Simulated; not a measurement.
# Cs2Sm2Cd2Se6, r2SCAN: a self-consistent calculation at fixed positions

Program: an electronic-structure code (development build), plane waves with its own PAW datasets. The cell is a known structure type with other elements put in, at an estimated volume. It was generated, and needn't be a real material.

## Input

Lengths are in Å, energies in eV and positions fractional. Keys for the starting density, mixing and convergence are left out.

```yaml
crystal:
  lattice:
    - [4.343026, 0.0, 0.0]
    - [2.171513, -8.18058, 0.0]
    - [0.0, 0.0, -11.392085]
  atoms:
    - { symbol: Cs, position: [0.25203, 0.49594, 0.75] }
    - { symbol: Cs, position: [0.74797, 0.50406, 0.25] }
    - { symbol: Sm, position: [0.0, 0.0, 0.5] }
    - { symbol: Sm, position: [0.0, 0.0, 0.0] }
    - { symbol: Cd, position: [0.45912, 0.08176, 0.25] }
    - { symbol: Cd, position: [0.54088, 0.91824, 0.75] }
    - { symbol: Se, position: [0.06366, 0.87268, 0.25] }
    - { symbol: Se, position: [0.93634, 0.12732, 0.75] }
    - { symbol: Se, position: [0.377, 0.246, 0.45543] }
    - { symbol: Se, position: [0.623, 0.754, 0.95543] }
    - { symbol: Se, position: [0.623, 0.754, 0.54457] }
    - { symbol: Se, position: [0.377, 0.246, 0.04457] }
kpoints:
  mp_grid: { grid: [4, 3, 2], shift: [0.5, 0.0, 0.5] }
magnetization:
  spin_polarized: false
scf:
  occupations: { method: fermi_dirac }
  lower_state_search: standard
hamiltonian:
  pseudopotentials: { kind: paw }
  xc: r2scan
basis:
  ecutwfc: 500
```

## Result

- Free energy: -77301.5835 eV per cell, -6441.7986 eV per atom (its zero depends on the PAW datasets)
- Energy extrapolated to zero smearing: -77301.3518 eV per cell
- Valence electrons: 186
- k-points at the start of the run: 6
- Spin: not polarised

Electrons near each atom are the smooth valence density's integral over a sphere (radii in Å: Cs 1.40, Sm 1.40, Cd 1.40, Se 1.40). The spheres may overlap, only waves up to 11 Å⁻¹ are summed, and the values aren't ionic charges.

| Atom | Electrons |
|---|---|
| Cs 1 | 6.67 |
| Cs 2 | 6.67 |
| Sm 3 | 13.54 |
| Sm 4 | 13.54 |
| Cd 5 | 18.69 |
| Cd 6 | 18.69 |
| Se 7 | 15.05 |
| Se 8 | 15.05 |
| Se 9 | 15.01 |
| Se 10 | 15.01 |
| Se 11 | 15.01 |
| Se 12 | 15.01 |

Long-wave Fourier components of the smooth valence density, as its integral over the cell times exp(-iG·r), in electrons:

| h k l | d, Å | Re | Im |
|---|---|---|---|
| 0 1 0 | 8.181 | 68.9 | 0.00 |
| 0 1 1 | 6.645 | -12.7 | 0.00 |
| 0 1 -1 | 6.645 | 12.7 | 0.00 |
| 0 0 2 | 5.696 | -1.91 | 0.00 |
| 0 1 2 | 4.675 | -12.2 | 0.00 |
| 0 1 -2 | 4.675 | -12.2 | 0.00 |
| 1 0 0 | 4.198 | -22.2 | 0.00 |
| 1 1 0 | 4.198 | -22.2 | 0.00 |
| 0 2 0 | 4.090 | -4.55 | 0.00 |
| 1 0 1 | 3.939 | -18.5 | 0.00 |
| 1 0 -1 | 3.939 | 18.5 | 0.00 |
| 1 1 1 | 3.939 | 18.5 | 0.00 |
| 1 1 -1 | 3.939 | -18.5 | 0.00 |
| 0 2 1 | 3.850 | -2.35 | 0.00 |

This state isn't known to be the ground state.
